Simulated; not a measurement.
# Cl6Si2, r2SCAN: a self-consistent calculation at fixed positions

Program: an electronic-structure code (development build), plane waves with its own PAW datasets. The cell is a known structure type with other elements put in, at an estimated volume. It was generated, and needn't be a real material.

## Input

Lengths are in Å, energies in eV and positions fractional. Keys for the starting density, mixing and convergence are left out.

```yaml
crystal:
  lattice:
    - [6.223808, 0.0, 0.0]
    - [-3.111904, 5.389976, 0.0]
    - [-3.111904, 1.796659, 6.450967]
  atoms:
    - { symbol: Cl, position: [0.40607, 0.24044, 0.25734] }
    - { symbol: Cl, position: [0.75956, 0.90829, 0.25734] }
    - { symbol: Cl, position: [0.09171, 0.59393, 0.25734] }
    - { symbol: Cl, position: [0.59393, 0.75956, 0.74266] }
    - { symbol: Cl, position: [0.24044, 0.09171, 0.74266] }
    - { symbol: Cl, position: [0.90829, 0.40607, 0.74266] }
    - { symbol: Si, position: [0.05252, 0.94748, 0.15756] }
    - { symbol: Si, position: [0.94748, 0.05252, 0.84244] }
kpoints:
  mp_grid: { grid: [4, 4, 3], shift: [0.0, 0.0, 0.5] }
magnetization:
  spin_polarized: false
scf:
  occupations: { method: fermi_dirac }
  lower_state_search: "off"
hamiltonian:
  pseudopotentials: { kind: paw }
  xc: r2scan
basis:
  ecutwfc: 500
```

## Result

- Free energy: -7788.7690 eV per cell, -973.5961 eV per atom (its zero depends on the PAW datasets)
- Energy extrapolated to zero smearing: -7788.7690 eV per cell
- Valence electrons: 50
- k-points at the start of the run: 26
- Spin: not polarised

Electrons near each atom are the smooth valence density's integral over a sphere (radii in Å: Cl 1.28, Si 1.40). The spheres may overlap, only waves up to 11 Å⁻¹ are summed, and the values aren't ionic charges.

| Atom | Electrons |
|---|---|
| Cl 1 | 6.24 |
| Cl 2 | 6.24 |
| Cl 3 | 6.24 |
| Cl 4 | 6.24 |
| Cl 5 | 6.24 |
| Cl 6 | 6.24 |
| Si 7 | 4.12 |
| Si 8 | 4.12 |

Long-wave Fourier components of the smooth valence density, as its integral over the cell times exp(-iG·r), in electrons:

| h k l | d, Å | Re | Im |
|---|---|---|---|
| 0 0 1 | 6.451 | 1.56 | 0.00 |
| 0 1 0 | 5.192 | 5.31 | 0.00 |
| 1 0 0 | 5.192 | 5.31 | 0.00 |
| 1 -1 -1 | 5.192 | 5.31 | 0.00 |
| 0 1 1 | 4.709 | 4.51 | 0.00 |
| 1 0 -1 | 4.709 | 4.51 | 0.00 |
| 1 -1 0 | 4.709 | 4.51 | 0.00 |
| 1 0 1 | 3.600 | -0.11 | 0.00 |
| 0 1 -1 | 3.600 | -0.11 | 0.00 |
| 1 -1 -2 | 3.600 | -0.11 | 0.00 |
| 0 0 2 | 3.225 | -23.3 | 0.00 |
| 1 0 -2 | 3.144 | -0.65 | 0.00 |
| 0 1 2 | 3.144 | -0.65 | 0.00 |
| 1 -1 1 | 3.144 | -0.65 | 0.00 |

This state isn't known to be the ground state.
